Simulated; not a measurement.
# O2La2S, PBE: a self-consistent calculation at fixed positions

Program: an electronic-structure code (development build), plane waves with its own PAW datasets. The cell is strained, with displaced atoms. It was generated, and needn't be a real material.

## Input

Lengths are in Å, energies in eV and positions fractional. Keys for the starting density, mixing and convergence are left out.

```yaml
crystal:
  lattice:
    - [4.091365, -0.024225, -0.025083]
    - [-2.066662, 3.563191, -0.086748]
    - [-0.042985, -0.196481, 7.003711]
  atoms:
    - { symbol: O, position: [0.755606, 0.393039, 0.607323] }
    - { symbol: O, position: [0.263868, 0.622711, 0.392223] }
    - { symbol: La, position: [0.626686, 0.245506, 0.278664] }
    - { symbol: La, position: [0.390187, 0.683982, 0.706335] }
    - { symbol: S, position: [0.967315, 0.946905, 0.01833] }
kpoints:
  mp_grid: { grid: [5, 5, 3], shift: [0.5, 0.0, 0.5] }
magnetization:
  spin_polarized: false
scf:
  occupations: { method: fermi_dirac }
  lower_state_search: "off"
hamiltonian:
  pseudopotentials: { kind: paw }
  xc: pbe
basis:
  ecutwfc: 420
```

## Result

- Free energy: -14546.9784 eV per cell, -2909.3957 eV per atom (its zero depends on the PAW datasets)
- Energy extrapolated to zero smearing: -14546.9784 eV per cell
- Valence electrons: 40
- k-points at the start of the run: 38
- Spin: not polarised

Electrons near each atom are the smooth valence density's integral over a sphere (radii in Å: O 0.95, La 1.40, S 1.32). The spheres may overlap, only waves up to 11 Å⁻¹ are summed, and the values aren't ionic charges.

| Atom | Electrons |
|---|---|
| O 1 | 5.68 |
| O 2 | 5.70 |
| La 3 | 8.27 |
| La 4 | 8.30 |
| S 5 | 5.39 |

Long-wave Fourier components of the smooth valence density, as the integral over the cell of the density times exp(-iG·r), in electrons:

| h k l | d, Å | Re | Im |
|---|---|---|---|
| 0 0 1 | 6.995 | -7.71 | -0.84 |
| 1 -1 0 | 3.563 | -8.31 | 1.11 |
| 0 1 0 | 3.547 | -6.28 | 1.09 |
| 1 0 0 | 3.525 | -4.55 | 1.14 |
| 0 0 2 | 3.498 | -3.61 | -1.64 |
| 0 1 -1 | 3.237 | 13.5 | 2.85 |
| 1 0 -1 | 3.198 | 4.71 | 1.03 |
| 1 -1 1 | 3.197 | 6.08 | 0.62 |
| 1 -1 -1 | 3.153 | 11.1 | -2.65 |
| 1 0 1 | 3.100 | 4.27 | 0.55 |
| 0 1 1 | 3.094 | 4.61 | -1.93 |
| 0 1 -2 | 2.563 | 3.98 | 0.62 |
| 1 0 -2 | 2.533 | -0.60 | 0.47 |
| 1 -1 2 | 2.518 | -0.57 | -1.44 |

This state isn't known to be the ground state.
